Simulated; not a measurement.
# BRh3Dy, PBE: a self-consistent calculation at fixed positions

Program: an electronic-structure code (development build), plane waves with its own PAW datasets. The cell matches entry 1511092 of the Crystallography Open Database, at 0.971 times its volume per atom.

## Input

Lengths are in Å, energies in eV and positions fractional. Keys for the starting density, mixing and convergence are left out.

```yaml
crystal:
  lattice:
    - [4.12756304, 0.0, 0.0]
    - [0.0, 4.12756304, 0.0]
    - [0.0, 0.0, 4.12756304]
  atoms:
    - { symbol: B, position: [0.5, 0.5, 0.5], spin: 0.0 }
    - { symbol: Rh, position: [0.0, 0.5, 0.5], spin: 1.0 }
    - { symbol: Rh, position: [0.5, 0.0, 0.5], spin: -1.0 }
    - { symbol: Rh, position: [0.5, 0.5, 0.0], spin: 1.0 }
    - { symbol: Dy, position: [0.0, 0.0, 0.0], spin: -5.0 }
kpoints:
  mp_grid: { grid: [4, 4, 4], shift: [0.5, 0.5, 0.5] }
magnetization:
  spin_polarized: true
scf:
  occupations: { method: fermi_dirac, width: 0.0121 }
hamiltonian:
  pseudopotentials: { kind: paw }
  xc: pbe
basis:
  ecutwfc: 420
```

## Result

- Free energy: -29973.3114 eV per cell, -5994.6623 eV per atom (its zero depends on the PAW datasets)
- Energy extrapolated to zero smearing: -29973.3094 eV per cell
- Valence electrons: 74
- k-points at the start of the run: 6
- Spin: collinear
- Total spin moment of the cell: about -5.2 μB

Electrons near each atom are the smooth valence density's integral over a sphere (radii in Å: B 1.15, Rh 1.40, Dy 1.40). The spheres may overlap, only waves up to 11 Å⁻¹ are summed, and the values aren't ionic charges. The spin moments are the program's own, from other spheres that don't overlap.

| Atom | Electrons | Spin moment, μB |
|---|---|---|
| B 1 | 3.58 | 0.01 |
| Rh 2 | 16.58 | -0.10 |
| Rh 3 | 16.57 | -0.11 |
| Rh 4 | 16.58 | -0.10 |
| Dy 5 | 17.97 | -4.86 |

Long-wave Fourier components of the smooth valence density, as its integral over the cell times exp(-iG·r), in electrons:

| h k l | d, Å | Re | Im |
|---|---|---|---|
| 0 0 1 | 4.128 | 0.05 | 0.00 |
| 0 1 0 | 4.128 | 0.04 | 0.00 |
| 1 0 0 | 4.128 | 0.05 | 0.00 |
| 0 1 1 | 2.919 | 3.11 | 0.00 |
| 0 1 -1 | 2.919 | 3.11 | 0.00 |
| 1 0 1 | 2.919 | 3.12 | 0.00 |
| 1 0 -1 | 2.919 | 3.12 | 0.00 |
| 1 1 0 | 2.919 | 3.11 | 0.00 |
| 1 -1 0 | 2.919 | 3.11 | 0.00 |
| 1 1 1 | 2.383 | 34.8 | 0.00 |
| 1 1 -1 | 2.383 | 34.8 | 0.00 |
| 1 -1 1 | 2.383 | 34.8 | 0.00 |
| 1 -1 -1 | 2.383 | 34.8 | 0.00 |
| 0 0 2 | 2.064 | 30.3 | 0.00 |

This state isn't known to be the ground state. An open f shell has many self-consistent states, and a run often ends in a higher one.
